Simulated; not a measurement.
# PbNCa3, RPBE: a self-consistent calculation at fixed positions

Program: an electronic-structure code (development build), plane waves with its own PAW datasets. The cell is disordered. It was generated, and needn't be a real material.

## Input

Lengths are in Å, energies in eV and positions fractional. Keys for the starting density, mixing and convergence are left out.

```yaml
crystal:
  lattice:
    - [5.247302, -0.113632, 0.059962]
    - [0.52639, 4.62156, 0.154603]
    - [0.422379, -0.435381, 5.257873]
  atoms:
    - { symbol: Pb, position: [0.320388, 0.988524, 0.616447] }
    - { symbol: "N", position: [0.044688, 0.763646, 0.343764] }
    - { symbol: Ca, position: [0.853488, 0.761424, 0.908096] }
    - { symbol: Ca, position: [0.810874, 0.27447, 0.461293] }
    - { symbol: Ca, position: [0.372079, 0.39462, 0.074159] }
kpoints:
  mp_grid: { grid: [4, 4, 4], shift: [0.5, 0.0, 0.5] }
magnetization:
  spin_polarized: false
scf:
  occupations: { method: methfessel_paxton, width: 0.0548 }
  lower_state_search: "off"
hamiltonian:
  pseudopotentials: { kind: paw }
  xc: rpbe
basis:
  ecutwfc: 420
```

## Result

- Free energy: -17770.6607 eV per cell, -3554.1321 eV per atom (its zero depends on the PAW datasets)
- Energy extrapolated to zero smearing: -17770.6607 eV per cell
- Valence electrons: 49
- k-points at the start of the run: 32
- Spin: not polarised

Electrons near each atom are the smooth valence density's integral over a sphere (radii in Å: Pb 1.40, N 1.02, Ca 1.40). The spheres may overlap, only waves up to 11 Å⁻¹ are summed, and the values aren't ionic charges.

| Atom | Electrons |
|---|---|
| Pb 1 | 12.16 |
| N 2 | 4.55 |
| Ca 3 | 8.47 |
| Ca 4 | 8.50 |
| Ca 5 | 8.46 |

Long-wave Fourier components of the smooth valence density, as its integral over the cell times exp(-iG·r), in electrons:

| h k l | d, Å | Re | Im |
|---|---|---|---|
| 0 0 1 | 5.264 | -4.88 | 2.57 |
| 1 0 0 | 5.202 | 1.88 | -3.45 |
| 0 1 0 | 4.629 | 4.47 | 0.60 |
| 1 0 1 | 3.894 | -1.16 | -1.29 |
| 1 1 0 | 3.636 | -0.41 | 2.79 |
| 0 1 -1 | 3.563 | -5.99 | -3.03 |
| 1 0 -1 | 3.533 | -3.26 | 3.10 |
| 0 1 1 | 3.395 | -13.1 | 13.1 |
| 1 -1 0 | 3.304 | 0.31 | -11.8 |
| 1 1 1 | 3.034 | 1.20 | 7.67 |
| 1 1 -1 | 2.951 | -13.2 | 20.3 |
| 1 -1 1 | 2.928 | 20.5 | 3.02 |
| 1 -1 -1 | 2.684 | 12.1 | 3.37 |
| 0 0 2 | 2.632 | 8.92 | -0.59 |

This state isn't known to be the ground state.
